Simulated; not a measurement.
# F6BaPb, PBE: a self-consistent calculation at fixed positions

Program: an electronic-structure code (development build), plane waves with its own PAW datasets. The cell is strained, with displaced atoms. It was generated, and needn't be a real material.

## Input

Lengths are in Å, energies in eV and positions fractional. Keys for the starting density, mixing and convergence are left out.

```yaml
crystal:
  lattice:
    - [4.939145, 0.021092, -0.01908]
    - [-0.566439, 4.936561, -0.002402]
    - [-0.608979, -0.673792, 4.901244]
  atoms:
    - { symbol: F, position: [0.27773, 0.281026, 0.871878] }
    - { symbol: F, position: [0.8624, 0.276648, 0.263238] }
    - { symbol: F, position: [0.285254, 0.854274, 0.284079] }
    - { symbol: F, position: [0.719421, 0.73904, 0.130774] }
    - { symbol: F, position: [0.72484, 0.142346, 0.73685] }
    - { symbol: F, position: [0.145675, 0.727777, 0.72433] }
    - { symbol: Ba, position: [0.489837, 0.500398, 0.499594] }
    - { symbol: Pb, position: [0.017636, 0.997826, 0.002418] }
kpoints:
  mp_grid: { grid: [4, 4, 4], shift: [0.5, 0.5, 0.5] }
magnetization:
  spin_polarized: false
scf:
  occupations: { method: fermi_dirac }
  lower_state_search: "off"
hamiltonian:
  pseudopotentials: { kind: paw }
  xc: pbe
basis:
  ecutwfc: 420
```

## Result

- Free energy: -22709.5402 eV per cell, -2838.6925 eV per atom (its zero depends on the PAW datasets)
- Energy extrapolated to zero smearing: -22709.5402 eV per cell
- Valence electrons: 66
- k-points at the start of the run: 32
- Spin: not polarised

Electrons near each atom are the smooth valence density's integral over a sphere (radii in Å: F 0.96, Ba 1.40, Pb 1.40). The spheres may overlap, only waves up to 11 Å⁻¹ are summed, and the values aren't ionic charges.

| Atom | Electrons |
|---|---|
| F 1 | 6.73 |
| F 2 | 6.71 |
| F 3 | 6.73 |
| F 4 | 6.71 |
| F 5 | 6.71 |
| F 6 | 6.74 |
| Ba 7 | 7.40 |
| Pb 8 | 12.40 |

Long-wave Fourier components of the smooth valence density, as the integral over the cell of the density times exp(-iG·r), in electrons:

| h k l | d, Å | Re | Im |
|---|---|---|---|
| 0 0 1 | 4.898 | 9.52 | -0.19 |
| 0 1 0 | 4.893 | 8.42 | 0.35 |
| 1 0 0 | 4.860 | 7.39 | -1.63 |
| 0 1 -1 | 3.725 | 5.32 | -0.68 |
| 1 0 -1 | 3.724 | 5.18 | 0.37 |
| 1 -1 0 | 3.690 | 4.21 | 0.69 |
| 1 1 0 | 3.248 | 16.2 | -0.39 |
| 0 1 1 | 3.247 | 16.0 | -1.21 |
| 1 0 1 | 3.229 | 15.7 | 0.42 |
| 1 1 -1 | 2.973 | 13.4 | -0.84 |
| 1 -1 -1 | 2.954 | 13.0 | -0.07 |
| 1 -1 1 | 2.941 | 14.8 | -0.20 |
| 1 1 1 | 2.502 | -21.1 | 0.41 |
| 0 0 2 | 2.449 | -10.8 | 0.33 |

This state isn't known to be the ground state.
